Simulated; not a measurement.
# Cu2H4O8, r2SCAN +U: a self-consistent calculation at fixed positions

Program: an electronic-structure code (development build), plane waves with its own PAW datasets. The cell is a known structure type with other elements put in, then strained and with its atoms displaced. It was generated, and needn't be a real material.

## Input

Lengths are in Å, energies in eV and positions fractional. Keys for the starting density, mixing and convergence are left out.

```yaml
crystal:
  lattice:
    - [-0.002321, -0.011167, 4.729318]
    - [3.476484, -3.486187, 2.371114]
    - [3.440747, 3.448129, -2.374502]
  atoms:
    - { symbol: Cu, position: [0.173176, 0.001864, 0.001746] }
    - { symbol: Cu, position: [0.667448, 0.999511, 0.000654] }
    - { symbol: H, position: [0.315125, 0.83951, 0.488277] }
    - { symbol: H, position: [0.170248, 0.501849, 0.830324] }
    - { symbol: H, position: [0.674336, 0.161554, 0.500168] }
    - { symbol: H, position: [0.823814, 0.500682, 0.15319] }
    - { symbol: O, position: [0.865251, 0.887895, 0.302304] }
    - { symbol: O, position: [0.745119, 0.704521, 0.899243] }
    - { symbol: O, position: [0.44781, 0.108525, 0.701979] }
    - { symbol: O, position: [0.563818, 0.295661, 0.09758] }
    - { symbol: O, position: [0.25898, 0.101793, 0.300452] }
    - { symbol: O, position: [0.359269, 0.704479, 0.106393] }
    - { symbol: O, position: [0.06458, 0.902315, 0.69549] }
    - { symbol: O, position: [0.958313, 0.296149, 0.897428] }
kpoints:
  mp_grid: { grid: [5, 4, 4], shift: [0.0, 0.0, 0.5] }
magnetization:
  spin_polarized: false
scf:
  occupations: { method: fermi_dirac, width: 0.0742 }
  lower_state_search: "off"
hamiltonian:
  pseudopotentials: { kind: paw }
  xc: r2scan
  hubbard: { projectors: atomic, sites: [{ species: Cu, l: d, u_eff: 5.32 }] }
total_charge: -1
basis:
  ecutwfc: 500
```

## Result

- Free energy: -17823.4399 eV per cell, -1273.1029 eV per atom (its zero depends on the PAW datasets)
- Energy extrapolated to zero smearing: -17823.3601 eV per cell
- Valence electrons: 91
- k-points at the start of the run: 40
- Spin: not polarised

Electrons near each atom are the smooth valence density's integral over a sphere (radii in Å: Cu 1.40, H 0.66, O 0.95). The spheres may overlap, only waves up to 11 Å⁻¹ are summed, and the values aren't ionic charges.

| Atom | Electrons |
|---|---|
| Cu 1 | 24.13 |
| Cu 2 | 24.16 |
| H 3 | 0.35 |
| H 4 | 0.34 |
| H 5 | 0.35 |
| H 6 | 0.35 |
| O 7 | 5.74 |
| O 8 | 5.79 |
| O 9 | 5.75 |
| O 10 | 5.80 |
| O 11 | 5.79 |
| O 12 | 5.76 |
| O 13 | 5.74 |
| O 14 | 5.79 |

Eigenvalues of the Hubbard occupation matrices (for one spin):

- Cu 1 3d: 0.81 0.97 0.98 0.98 0.98
- Cu 2 3d: 0.81 0.97 0.98 0.98 0.98

Long-wave Fourier components of the smooth valence density, as its integral over the cell times exp(-iG·r), in electrons:

| h k l | d, Å | Re | Im |
|---|---|---|---|
| 0 1 0 | 4.920 | 43.8 | -0.15 |
| 0 0 1 | 4.866 | 43.3 | -0.28 |
| 1 1 -1 | 3.914 | -1.01 | -0.76 |
| 1 0 -1 | 3.906 | -1.27 | 0.54 |
| 1 1 0 | 3.902 | -0.62 | -1.09 |
| 1 0 0 | 3.897 | -0.68 | -0.73 |
| 0 1 -1 | 3.461 | 19.4 | -0.22 |
| 0 1 1 | 3.458 | 20.9 | -0.53 |
| 1 2 -1 | 2.603 | 3.14 | -8.40 |
| 1 2 0 | 2.599 | -4.28 | 6.67 |
| 1 -1 -1 | 2.596 | -3.91 | 7.25 |
| 1 -1 0 | 2.594 | 3.85 | -7.89 |
| 1 1 -2 | 2.588 | -3.87 | 7.81 |
| 1 0 -2 | 2.585 | 3.73 | -6.39 |

This state isn't known to be the ground state.
